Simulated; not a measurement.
# Te6Ga6, r2SCAN: a self-consistent calculation at fixed positions

Program: an electronic-structure code (development build), plane waves with its own PAW datasets. The cell is strained, with displaced atoms. It was generated, and needn't be a real material.

## Input

Lengths are in Å, energies in eV and positions fractional. Keys for the starting density, mixing and convergence are left out.

```yaml
crystal:
  lattice:
    - [0.085156, 3.968661, -0.096287]
    - [8.891436, -1.802572, 0.278865]
    - [-2.945994, 0.184706, -9.787087]
  atoms:
    - { symbol: Te, position: [0.447141, 0.922829, 0.175592] }
    - { symbol: Te, position: [0.550386, 0.085785, 0.821902] }
    - { symbol: Te, position: [0.138426, 0.29781, 0.545135] }
    - { symbol: Te, position: [0.834949, 0.675808, 0.442324] }
    - { symbol: Ga, position: [0.786792, 0.506444, 0.196397] }
    - { symbol: Ga, position: [0.291543, 0.491904, 0.797807] }
    - { symbol: Ga, position: [0.399245, 0.880326, 0.416797] }
    - { symbol: Ga, position: [0.543215, 0.12516, 0.58194] }
    - { symbol: Te, position: [0.15191, 0.331419, 0.171203] }
    - { symbol: Te, position: [0.829105, 0.699131, 0.831283] }
    - { symbol: Ga, position: [0.901703, 0.712967, 0.08722] }
    - { symbol: Ga, position: [0.123538, 0.271506, 0.923899] }
kpoints:
  mp_grid: { grid: [5, 2, 2], shift: [0.0, 0.0, 0.0] }
magnetization:
  spin_polarized: false
scf:
  occupations: { method: cold, width: 0.0719 }
  lower_state_search: "off"
hamiltonian:
  pseudopotentials: { kind: paw }
  xc: r2scan
basis:
  ecutwfc: 500
```

## Result

- Free energy: -64713.7918 eV per cell, -5392.8160 eV per atom (its zero depends on the PAW datasets)
- Energy extrapolated to zero smearing: -64713.7918 eV per cell
- Valence electrons: 174
- k-points at the start of the run: 12
- Spin: not polarised

Electrons near each atom are the smooth valence density's integral over a sphere (radii in Å: Te 1.40, Ga 1.40). The spheres may overlap, only waves up to 11 Å⁻¹ are summed, and the values aren't ionic charges.

| Atom | Electrons |
|---|---|
| Te 1 | 14.19 |
| Te 2 | 14.26 |
| Te 3 | 14.21 |
| Te 4 | 14.21 |
| Ga 5 | 12.43 |
| Ga 6 | 11.99 |
| Ga 7 | 12.07 |
| Ga 8 | 12.22 |
| Te 9 | 14.38 |
| Te 10 | 14.20 |
| Ga 11 | 12.07 |
| Ga 12 | 12.21 |

Long-wave Fourier components of the smooth valence density, as the integral over the cell of the density times exp(-iG·r), in electrons:

| h k l | d, Å | Re | Im |
|---|---|---|---|
| 0 0 1 | 9.699 | 7.16 | -1.82 |
| 0 1 0 | 8.479 | -8.48 | -1.07 |
| 0 1 -1 | 7.693 | -29.8 | -2.07 |
| 0 1 1 | 5.574 | 7.67 | 4.46 |
| 0 1 -2 | 4.930 | 26.2 | -4.49 |
| 0 0 2 | 4.849 | -3.88 | 0.25 |
| 0 2 -1 | 4.429 | -30.5 | 6.55 |
| 0 2 0 | 4.239 | -18.2 | -2.20 |
| 1 0 0 | 3.906 | 0.81 | -2.84 |
| 0 2 -2 | 3.846 | -51.2 | -0.24 |
| 1 -1 0 | 3.812 | -5.29 | -4.15 |
| 0 1 2 | 3.734 | -6.97 | -1.25 |
| 1 -1 1 | 3.701 | -0.22 | 10.5 |
| 1 0 -1 | 3.652 | 9.49 | 8.87 |

This state isn't known to be the ground state.
